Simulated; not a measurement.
# Sr4Mn2Sc2O8, r2SCAN: a self-consistent calculation at fixed positions

Program: an electronic-structure code (development build), plane waves with its own PAW datasets. The cell is a known structure type with other elements put in, then strained and with its atoms displaced. It was generated, and needn't be a real material.

## Input

Lengths are in Å, energies in eV and positions fractional. Keys for the starting density, mixing and convergence are left out.

```yaml
crystal:
  lattice:
    - [7.15922, 0.008318, -0.052596]
    - [0.007072, 6.072619, 0.019306]
    - [-0.041392, 0.01787, 5.61324]
  atoms:
    - { symbol: Sr, position: [0.748635, 0.841496, 0.000609] }
    - { symbol: Sr, position: [0.752595, 0.168879, 0.506833] }
    - { symbol: Sr, position: [0.250559, 0.827979, 0.970026] }
    - { symbol: Sr, position: [0.249455, 0.163217, 0.512464] }
    - { symbol: Mn, position: [0.499494, 0.323105, 0.029673] }
    - { symbol: Mn, position: [0.995947, 0.647478, 0.486568] }
    - { symbol: Sc, position: [0.994532, 0.325379, 0.974246] }
    - { symbol: Sc, position: [0.498604, 0.679634, 0.484766] }
    - { symbol: O, position: [0.481411, 0.683238, 0.166047] }
    - { symbol: O, position: [0.999072, 0.32462, 0.639497] }
    - { symbol: O, position: [0.500472, 0.385835, 0.580196] }
    - { symbol: O, position: [0.996387, 0.613829, 0.084728] }
    - { symbol: O, position: [0.797821, 0.171774, 0.074009] }
    - { symbol: O, position: [0.707348, 0.818544, 0.58729] }
    - { symbol: O, position: [0.207208, 0.179244, 0.081071] }
    - { symbol: O, position: [0.279857, 0.82708, 0.597062] }
kpoints:
  mp_grid: { grid: [3, 3, 3], shift: [0.0, 0.0, 0.5] }
magnetization:
  spin_polarized: false
scf:
  occupations: { method: fermi_dirac }
  lower_state_search: "off"
hamiltonian:
  pseudopotentials: { kind: paw }
  xc: r2scan
basis:
  ecutwfc: 500
```

## Result

- Free energy: -30866.3231 eV per cell, -1929.1452 eV per atom (its zero depends on the PAW datasets)
- Energy extrapolated to zero smearing: -30866.2574 eV per cell
- Valence electrons: 140
- k-points at the start of the run: 14
- Spin: not polarised

Electrons near each atom are the smooth valence density's integral over a sphere (radii in Å: Sr 1.40, Mn 1.40, Sc 1.40, O 0.95). The spheres may overlap, only waves up to 11 Å⁻¹ are summed, and the values aren't ionic charges.

| Atom | Electrons |
|---|---|
| Sr 1 | 8.45 |
| Sr 2 | 8.45 |
| Sr 3 | 8.54 |
| Sr 4 | 8.49 |
| Mn 5 | 13.95 |
| Mn 6 | 14.04 |
| Sc 7 | 11.42 |
| Sc 8 | 11.44 |
| O 9 | 5.84 |
| O 10 | 5.87 |
| O 11 | 5.77 |
| O 12 | 5.78 |
| O 13 | 5.86 |
| O 14 | 5.82 |
| O 15 | 5.78 |
| O 16 | 5.85 |

Long-wave Fourier components of the smooth valence density, as its integral over the cell times exp(-iG·r), in electrons:

| h k l | d, Å | Re | Im |
|---|---|---|---|
| 1 0 0 | 7.159 | 0.68 | -0.12 |
| 0 1 0 | 6.072 | -9.46 | -1.00 |
| 0 0 1 | 5.613 | -0.66 | -0.45 |
| 1 1 0 | 4.636 | -1.37 | -1.38 |
| 1 -1 0 | 4.625 | -2.97 | 1.41 |
| 1 0 -1 | 4.449 | -1.61 | -4.19 |
| 1 0 1 | 4.386 | 0.51 | 3.77 |
| 0 1 1 | 4.135 | 4.59 | -14.6 |
| 0 1 -1 | 4.109 | 0.67 | -20.0 |
| 1 -1 -1 | 3.595 | 3.74 | 2.88 |
| 1 1 -1 | 3.583 | 0.09 | 3.46 |
| 2 0 0 | 3.579 | 17.1 | 2.33 |
| 1 1 1 | 3.566 | 7.40 | 1.10 |
| 1 -1 1 | 3.545 | 0.73 | -2.97 |

This state isn't known to be the ground state.
